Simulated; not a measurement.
# Dy2Fe4, a composed functional: a self-consistent calculation at fixed positions

Program: an electronic-structure code (development build), plane waves with its own PAW datasets. The cell is a known structure type with other elements put in, at an estimated volume. It was generated, and needn't be a real material.

## Input

Lengths are in Å, energies in eV and positions fractional. Keys for the starting density, mixing and convergence are left out.

```yaml
crystal:
  lattice:
    - [0.0, 3.811633, 3.811633]
    - [3.811633, 0.0, 3.811633]
    - [3.811633, 3.811633, 0.0]
  atoms:
    - { symbol: Dy, position: [0.0, 0.0, 0.0] }
    - { symbol: Dy, position: [0.25, 0.25, 0.25] }
    - { symbol: Fe, position: [0.625, 0.625, 0.625] }
    - { symbol: Fe, position: [0.125, 0.625, 0.625] }
    - { symbol: Fe, position: [0.625, 0.625, 0.125] }
    - { symbol: Fe, position: [0.625, 0.125, 0.625] }
kpoints:
  mp_grid: { grid: [2, 2, 2], shift: [0, 0, 0] }
magnetization:
  spin_polarized: false
scf:
  occupations: { method: fermi_dirac }
hamiltonian:
  pseudopotentials: { kind: paw }
  xc:
    exchange: pbe
    correlation: pbe
    exx: { coeff: 0.182, omega: 0.172 }
basis:
  ecutwfc: 420
```

## Result

The hybrid ran on the mesh above. Its free energy and density were then corrected to a 4×4×4 mesh, by adding the change that a PBE run showed between the two meshes.

- Free energy: -39110.3480 eV per cell, -6518.3913 eV per atom (its zero depends on the PAW datasets)
- Valence electrons: 104
- Spin: not polarised

Electrons near each atom are the smooth valence density's integral over a sphere (radii in Å: Dy 1.40, Fe 1.40). The spheres may overlap, only waves up to 11 Å⁻¹ are summed, and the values aren't ionic charges.

| Atom | Electrons |
|---|---|
| Dy 1 | 17.90 |
| Dy 2 | 17.90 |
| Fe 3 | 15.50 |
| Fe 4 | 15.50 |
| Fe 5 | 15.50 |
| Fe 6 | 15.50 |

Long-wave Fourier components of the smooth valence density, as its integral over the cell times exp(-iG·r), in electrons:

| h k l | d, Å | Re | Im |
|---|---|---|---|
| 1 1 1 | 4.401 | -3.54 | -3.54 |
| 0 0 1 | 4.401 | -3.54 | 3.54 |
| 0 1 0 | 4.401 | -3.54 | 3.54 |
| 1 0 0 | 4.401 | -3.54 | 3.54 |
| 1 2 1 | 2.695 | 23.3 | 0.00 |
| 2 1 1 | 2.695 | 23.3 | 0.00 |
| 0 1 -1 | 2.695 | 23.3 | 0.00 |
| 1 0 -1 | 2.695 | 23.3 | 0.00 |
| 1 1 2 | 2.695 | 23.3 | 0.00 |
| 1 -1 0 | 2.695 | 23.3 | 0.00 |
| 0 1 2 | 2.299 | 23.6 | 23.6 |
| 0 2 1 | 2.299 | 23.6 | 23.6 |
| 1 0 2 | 2.299 | 23.6 | 23.6 |
| 1 1 -1 | 2.299 | 23.6 | -23.6 |

This state isn't known to be the ground state.
